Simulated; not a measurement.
# PdRb2Br6, r2SCAN: a self-consistent calculation at fixed positions

Program: an electronic-structure code (development build), plane waves with its own PAW datasets. The cell matches entry 1010637 of the Crystallography Open Database, at 1.023 times its volume per atom.

## Input

Lengths are in Å, energies in eV and positions fractional. Keys for the starting density, mixing and convergence are left out.

```yaml
crystal:
  lattice:
    - [0.0, 5.04841998, 5.04841998]
    - [5.04841998, 0.0, 5.04841998]
    - [5.04841998, 5.04841998, 0.0]
  atoms:
    - { symbol: Pd, position: [0.0, 0.0, 0.0] }
    - { symbol: Rb, position: [0.25, 0.25, 0.25] }
    - { symbol: Rb, position: [0.75, 0.75, 0.75] }
    - { symbol: Br, position: [0.75, 0.25, 0.25] }
    - { symbol: Br, position: [0.25, 0.75, 0.25] }
    - { symbol: Br, position: [0.25, 0.75, 0.75] }
    - { symbol: Br, position: [0.75, 0.25, 0.75] }
    - { symbol: Br, position: [0.25, 0.25, 0.75] }
    - { symbol: Br, position: [0.75, 0.75, 0.25] }
kpoints:
  mp_grid: { grid: [3, 3, 3], shift: [0.0, 0.0, 0.0] }
magnetization:
  spin_polarized: false
scf:
  occupations: { method: gaussian, width: 0.2567 }
  lower_state_search: "off"
hamiltonian:
  pseudopotentials: { kind: paw }
  xc: r2scan
basis:
  ecutwfc: 500
```

## Result

- Free energy: -30308.9486 eV per cell, -3367.6610 eV per atom (its zero depends on the PAW datasets)
- Energy extrapolated to zero smearing: -30308.9387 eV per cell
- Valence electrons: 78
- k-points at the start of the run: 4
- Spin: not polarised

Electrons near each atom are the smooth valence density's integral over a sphere (radii in Å: Pd 1.40, Rb 1.40, Br 1.40). The spheres may overlap, only waves up to 11 Å⁻¹ are summed, and the values aren't ionic charges.

| Atom | Electrons |
|---|---|
| Pd 1 | 17.23 |
| Rb 2 | 7.46 |
| Rb 3 | 7.46 |
| Br 4 | 6.07 |
| Br 5 | 6.07 |
| Br 6 | 6.07 |
| Br 7 | 6.07 |
| Br 8 | 6.07 |
| Br 9 | 6.07 |

Long-wave Fourier components of the smooth valence density, as its integral over the cell times exp(-iG·r), in electrons:

| h k l | d, Å | Re | Im |
|---|---|---|---|
| 0 0 1 | 5.829 | 15.8 | 0.00 |
| 0 1 0 | 5.829 | 15.8 | 0.00 |
| 1 0 0 | 5.829 | 15.8 | 0.00 |
| 1 1 1 | 5.829 | 15.8 | 0.00 |
| 0 1 1 | 5.048 | 12.2 | 0.00 |
| 1 0 1 | 5.048 | 12.2 | 0.00 |
| 1 1 0 | 5.048 | 12.2 | 0.00 |
| 1 2 1 | 3.570 | 15.3 | 0.00 |
| 2 1 1 | 3.570 | 15.3 | 0.00 |
| 0 1 -1 | 3.570 | 15.3 | 0.00 |
| 1 0 -1 | 3.570 | 15.3 | 0.00 |
| 1 1 2 | 3.570 | 15.3 | 0.00 |
| 1 -1 0 | 3.570 | 15.3 | 0.00 |
| 0 1 2 | 3.044 | 11.7 | 0.00 |

This state isn't known to be the ground state.
